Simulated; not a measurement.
# V2Co6, PBEsol: a self-consistent calculation at fixed positions

Program: an electronic-structure code (development build), plane waves with its own PAW datasets. The cell is a known structure type with other elements put in, at an estimated volume. It was generated, and needn't be a real material.

## Input

Lengths are in Å, energies in eV and positions fractional. Keys for the starting density, mixing and convergence are left out.

```yaml
crystal:
  lattice:
    - [5.126462, 0.0, 0.0]
    - [-2.563231, 4.439649, 0.0]
    - [0.0, 0.0, 4.114075]
  atoms:
    - { symbol: V, position: [0.3333, 0.6667, 0.25] }
    - { symbol: V, position: [0.6666, 0.3333, 0.75] }
    - { symbol: Co, position: [0.8373, 0.6746, 0.25] }
    - { symbol: Co, position: [0.1627, 0.8373, 0.75] }
    - { symbol: Co, position: [0.3254, 0.1627, 0.25] }
    - { symbol: Co, position: [0.1627, 0.3254, 0.75] }
    - { symbol: Co, position: [0.8373, 0.1627, 0.25] }
    - { symbol: Co, position: [0.6746, 0.8373, 0.75] }
kpoints:
  mp_grid: { grid: [4, 4, 5], shift: [0.0, 0.0, 0.0] }
magnetization:
  spin_polarized: false
scf:
  occupations: { method: fermi_dirac }
  lower_state_search: "off"
hamiltonian:
  pseudopotentials: { kind: paw }
  xc: pbesol
basis:
  ecutwfc: 420
```

## Result

- Free energy: -36329.5135 eV per cell, -4541.1892 eV per atom (its zero depends on the PAW datasets)
- Energy extrapolated to zero smearing: -36329.3506 eV per cell
- Valence electrons: 128
- k-points at the start of the run: 21
- Spin: not polarised

Electrons near each atom are the smooth valence density's integral over a sphere (radii in Å: V 1.40, Co 1.39). The spheres may overlap, only waves up to 11 Å⁻¹ are summed, and the values aren't ionic charges.

| Atom | Electrons |
|---|---|
| V 1 | 12.49 |
| V 2 | 12.49 |
| Co 3 | 16.99 |
| Co 4 | 16.99 |
| Co 5 | 16.99 |
| Co 6 | 16.99 |
| Co 7 | 16.98 |
| Co 8 | 16.98 |

Long-wave Fourier components of the smooth valence density, as its integral over the cell times exp(-iG·r), in electrons:

| h k l | d, Å | Re | Im |
|---|---|---|---|
| 0 1 0 | 4.440 | 6.82 | 0.00 |
| 1 0 0 | 4.440 | 6.81 | 0.00 |
| 1 -1 0 | 4.440 | 6.81 | 0.00 |
| 0 1 1 | 3.018 | -6.20 | 0.00 |
| 0 1 -1 | 3.018 | 6.20 | 0.00 |
| 1 0 1 | 3.018 | 6.20 | 0.00 |
| 1 0 -1 | 3.018 | -6.20 | 0.00 |
| 1 -1 1 | 3.018 | -6.20 | 0.00 |
| 1 -1 -1 | 3.018 | 6.20 | 0.00 |
| 1 1 0 | 2.563 | -8.24 | 0.00 |
| 1 -2 0 | 2.563 | -8.24 | 0.00 |
| 2 -1 0 | 2.563 | -8.24 | 0.01 |
| 0 2 0 | 2.220 | -37.3 | 0.00 |
| 2 0 0 | 2.220 | -37.3 | 0.00 |

This state isn't known to be the ground state.
